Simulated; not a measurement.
# Sn2Zr6, r2SCAN: a self-consistent calculation at fixed positions

Program: an electronic-structure code (development build), plane waves with its own PAW datasets. The cell is disordered. It was generated, and needn't be a real material.

## Input

Lengths are in Å, energies in eV and positions fractional. Keys for the starting density, mixing and convergence are left out.

```yaml
crystal:
  lattice:
    - [6.022936, -0.344695, -0.023235]
    - [-0.535667, 5.419097, 0.058269]
    - [-0.072375, -0.830937, 5.594366]
  atoms:
    - { symbol: Sn, position: [0.763508, 0.025452, 0.279294] }
    - { symbol: Sn, position: [0.414231, 0.040441, 0.623928] }
    - { symbol: Zr, position: [0.96133, 0.977164, 0.709148] }
    - { symbol: Zr, position: [0.208506, 0.483469, 0.656334] }
    - { symbol: Zr, position: [0.703754, 0.348665, 0.956287] }
    - { symbol: Zr, position: [0.254267, 0.270981, 0.152878] }
    - { symbol: Zr, position: [0.085092, 0.738683, 0.122654] }
    - { symbol: Zr, position: [0.685336, 0.506914, 0.477268] }
kpoints:
  mp_grid: { grid: [3, 4, 3], shift: [0.5, 0.5, 0.0] }
magnetization:
  spin_polarized: false
scf:
  occupations: { method: cold, width: 0.0365 }
  lower_state_search: "off"
hamiltonian:
  pseudopotentials: { kind: paw }
  xc: r2scan
basis:
  ecutwfc: 500
```

## Result

- Free energy: -37245.3064 eV per cell, -4655.6633 eV per atom (its zero depends on the PAW datasets)
- Energy extrapolated to zero smearing: -37245.3070 eV per cell
- Valence electrons: 100
- k-points at the start of the run: 18
- Spin: not polarised

Electrons near each atom are the smooth valence density's integral over a sphere (radii in Å: Sn 1.40, Zr 1.40). The spheres may overlap, only waves up to 11 Å⁻¹ are summed, and the values aren't ionic charges.

| Atom | Electrons |
|---|---|
| Sn 1 | 12.58 |
| Sn 2 | 12.54 |
| Zr 3 | 10.26 |
| Zr 4 | 10.12 |
| Zr 5 | 10.26 |
| Zr 6 | 10.15 |
| Zr 7 | 10.20 |
| Zr 8 | 10.16 |

Long-wave Fourier components of the smooth valence density, as its integral over the cell times exp(-iG·r), in electrons:

| h k l | d, Å | Re | Im |
|---|---|---|---|
| 1 0 0 | 5.957 | 4.35 | 2.27 |
| 0 0 1 | 5.603 | -6.08 | 0.69 |
| 0 1 0 | 5.329 | 5.71 | -11.5 |
| 1 -1 0 | 4.325 | 0.85 | -7.98 |
| 0 1 -1 | 4.157 | -4.80 | -2.42 |
| 1 0 -1 | 4.143 | 0.81 | 0.85 |
| 1 0 1 | 4.022 | 16.4 | -4.18 |
| 1 1 0 | 3.693 | 2.90 | 14.7 |
| 0 1 1 | 3.621 | -3.30 | -3.46 |
| 1 -1 1 | 3.583 | 2.02 | -6.39 |
| 1 -1 -1 | 3.284 | -6.65 | -0.83 |
| 1 1 -1 | 3.258 | 0.01 | 4.43 |
| 2 0 0 | 2.979 | -15.9 | -3.91 |
| 1 1 1 | 2.934 | 13.4 | 4.34 |

This state isn't known to be the ground state.
